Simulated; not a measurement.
# B2Pd6Na2, HSE06: a self-consistent calculation at fixed positions

Program: an electronic-structure code (development build), plane waves with its own PAW datasets. The cell is a known structure type with other elements put in, then strained and with its atoms displaced. It was generated, and needn't be a real material.

## Input

Lengths are in Å, energies in eV and positions fractional. Keys for the starting density, mixing and convergence are left out.

```yaml
crystal:
  lattice:
    - [2.684884, 4.675781, -0.074576]
    - [-2.629811, 4.643985, 0.159399]
    - [-0.232161, 0.048593, 5.48472]
  atoms:
    - { symbol: B, position: [0.332812, 0.375012, 0.500736] }
    - { symbol: B, position: [0.657917, 0.679282, 0.493478] }
    - { symbol: Pd, position: [0.477955, 0.509364, 0.247643] }
    - { symbol: Pd, position: [0.51452, 0.001723, 0.253911] }
    - { symbol: Pd, position: [0.026589, 0.499087, 0.243125] }
    - { symbol: Pd, position: [0.042, 0.480406, 0.77958] }
    - { symbol: Pd, position: [0.559918, 0.976001, 0.774813] }
    - { symbol: Pd, position: [0.511782, 0.468932, 0.75194] }
    - { symbol: Na, position: [0.990402, 0.993058, 0.013986] }
    - { symbol: Na, position: [0.019148, 0.982469, 0.509808] }
kpoints:
  mp_grid: { grid: [2, 2, 2], shift: [0, 0, 0] }
magnetization:
  spin_polarized: false
scf:
  occupations: { method: fermi_dirac }
hamiltonian:
  pseudopotentials: { kind: paw }
  xc: hse06
basis:
  ecutwfc: 420
```

## Result

The hybrid ran on the mesh above. Its free energy and density were then corrected to a 4×4×4 mesh, by adding the change that a PBE run showed between the two meshes.

- Free energy: -45138.6747 eV per cell, -4513.8675 eV per atom (its zero depends on the PAW datasets)
- Valence electrons: 132
- k-points at the start of the run: 8
- Spin: not polarised

Electrons near each atom are the smooth valence density's integral over a sphere (radii in Å: B 1.15, Pd 1.40, Na 1.40). The spheres may overlap, only waves up to 11 Å⁻¹ are summed, and the values aren't ionic charges.

| Atom | Electrons |
|---|---|
| B 1 | 3.70 |
| B 2 | 3.18 |
| Pd 3 | 17.84 |
| Pd 4 | 17.75 |
| Pd 5 | 17.78 |
| Pd 6 | 17.64 |
| Pd 7 | 17.62 |
| Pd 8 | 17.83 |
| Na 9 | 8.56 |
| Na 10 | 8.46 |

Long-wave Fourier components of the smooth valence density, as its integral over the cell times exp(-iG·r), in electrons:

| h k l | d, Å | Re | Im |
|---|---|---|---|
| 0 0 1 | 5.468 | 1.36 | -0.70 |
| 1 1 0 | 4.659 | -15.5 | 13.3 |
| 1 0 0 | 4.633 | -16.1 | -1.02 |
| 0 1 0 | 4.581 | -16.4 | -0.22 |
| 0 1 1 | 3.666 | 3.24 | -0.72 |
| 1 0 -1 | 3.656 | 7.97 | 1.04 |
| 1 1 1 | 3.580 | -4.84 | 1.84 |
| 1 1 -1 | 3.514 | -1.19 | 1.13 |
| 1 0 1 | 3.425 | -2.21 | 1.56 |
| 0 1 -1 | 3.375 | -2.43 | -0.83 |
| 0 0 2 | 2.734 | -48.4 | 4.98 |
| 2 1 0 | 2.695 | -7.04 | -3.25 |
| 1 2 0 | 2.665 | -6.16 | -2.54 |
| 1 -1 0 | 2.650 | -4.78 | 10.3 |

This state isn't known to be the ground state.
